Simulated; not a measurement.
# Cu8Ba2As4, r2SCAN: a self-consistent calculation at fixed positions

Program: an electronic-structure code (development build), plane waves with its own PAW datasets. The cell is a slab in vacuum. It was generated, and needn't be a real material.

## Input

Lengths are in Å, energies in eV and positions fractional. Keys for the starting density, mixing and convergence are left out.

```yaml
crystal:
  lattice:
    - [4.203022, 0.0, 0.0]
    - [-2.130673, 8.322081, 0.0]
    - [0.0, 0.0, 23.95296508]
  atoms:
    - { symbol: Cu, position: [0.292096, 0.409279, 0.40105197] }
    - { symbol: Cu, position: [0.798502, 0.343461, 0.55196253] }
    - { symbol: Cu, position: [0.897897, 0.580746, 0.35486212] }
    - { symbol: Cu, position: [0.329513, 0.490707, 0.50945235] }
    - { symbol: Cu, position: [0.790539, 0.275021, 0.44517345] }
    - { symbol: Cu, position: [0.156393, 0.205131, 0.58701794] }
    - { symbol: Cu, position: [0.921532, 0.615888, 0.4663843] }
    - { symbol: Cu, position: [0.381829, 0.535366, 0.62424714] }
    - { symbol: Ba, position: [0.080091, 0.986179, 0.38247969] }
    - { symbol: Ba, position: [0.547073, 0.893794, 0.53159504] }
    - { symbol: As, position: [0.424287, 0.709588, 0.41370384] }
    - { symbol: As, position: [0.923113, 0.632324, 0.56613182] }
    - { symbol: As, position: [0.208707, 0.204867, 0.49455051] }
    - { symbol: As, position: [0.674164, 0.10471, 0.64513788] }
kpoints:
  mp_grid: { grid: [5, 2, 1], shift: [0.0, 0.5, 0.0] }
magnetization:
  spin_polarized: false
scf:
  occupations: { method: fermi_dirac }
  lower_state_search: "off"
hamiltonian:
  pseudopotentials: { kind: paw }
  xc: r2scan
efield:
  axis: 3
  dipole_correction: true
basis:
  ecutwfc: 500
```

## Result

- Free energy: -84435.0243 eV per cell, -6031.0732 eV per atom (its zero depends on the PAW datasets)
- Energy extrapolated to zero smearing: -84434.9191 eV per cell
- Valence electrons: 232
- k-points at the start of the run: 5
- Spin: not polarised

Electrons near each atom are the smooth valence density's integral over a sphere (radii in Å: Cu 1.40, Ba 1.40, As 1.40). The spheres may overlap, only waves up to 11 Å⁻¹ are summed, and the values aren't ionic charges.

| Atom | Electrons |
|---|---|
| Cu 1 | 18.38 |
| Cu 2 | 18.60 |
| Cu 3 | 18.15 |
| Cu 4 | 18.61 |
| Cu 5 | 18.54 |
| Cu 6 | 18.69 |
| Cu 7 | 18.65 |
| Cu 8 | 18.07 |
| Ba 9 | 7.39 |
| Ba 10 | 7.42 |
| As 11 | 14.16 |
| As 12 | 14.19 |
| As 13 | 14.36 |
| As 14 | 13.74 |

Long-wave Fourier components of the smooth valence density, as its integral over the cell times exp(-iG·r), in electrons:

| h k l | d, Å | Re | Im |
|---|---|---|---|
| 0 0 1 | 23.953 | -197 | -0.99 |
| 0 0 2 | 11.976 | 112 | 1.09 |
| 0 1 0 | 8.322 | -71.9 | -28.9 |
| 0 0 3 | 7.984 | -22.8 | -0.21 |
| 0 1 1 | 7.861 | 80.1 | 41.0 |
| 0 1 -1 | 7.861 | 45.0 | 13.3 |
| 0 1 2 | 6.834 | -62.8 | -39.1 |
| 0 1 -2 | 6.834 | -15.3 | -5.33 |
| 0 0 4 | 5.988 | -29.7 | -0.89 |
| 0 1 3 | 5.761 | 28.8 | 22.4 |
| 0 1 -3 | 5.761 | -3.28 | 6.94 |
| 0 1 4 | 4.861 | 2.73 | -0.42 |
| 0 1 -4 | 4.861 | 7.13 | -10.6 |
| 0 0 5 | 4.791 | 35.7 | 1.29 |

This state isn't known to be the ground state.
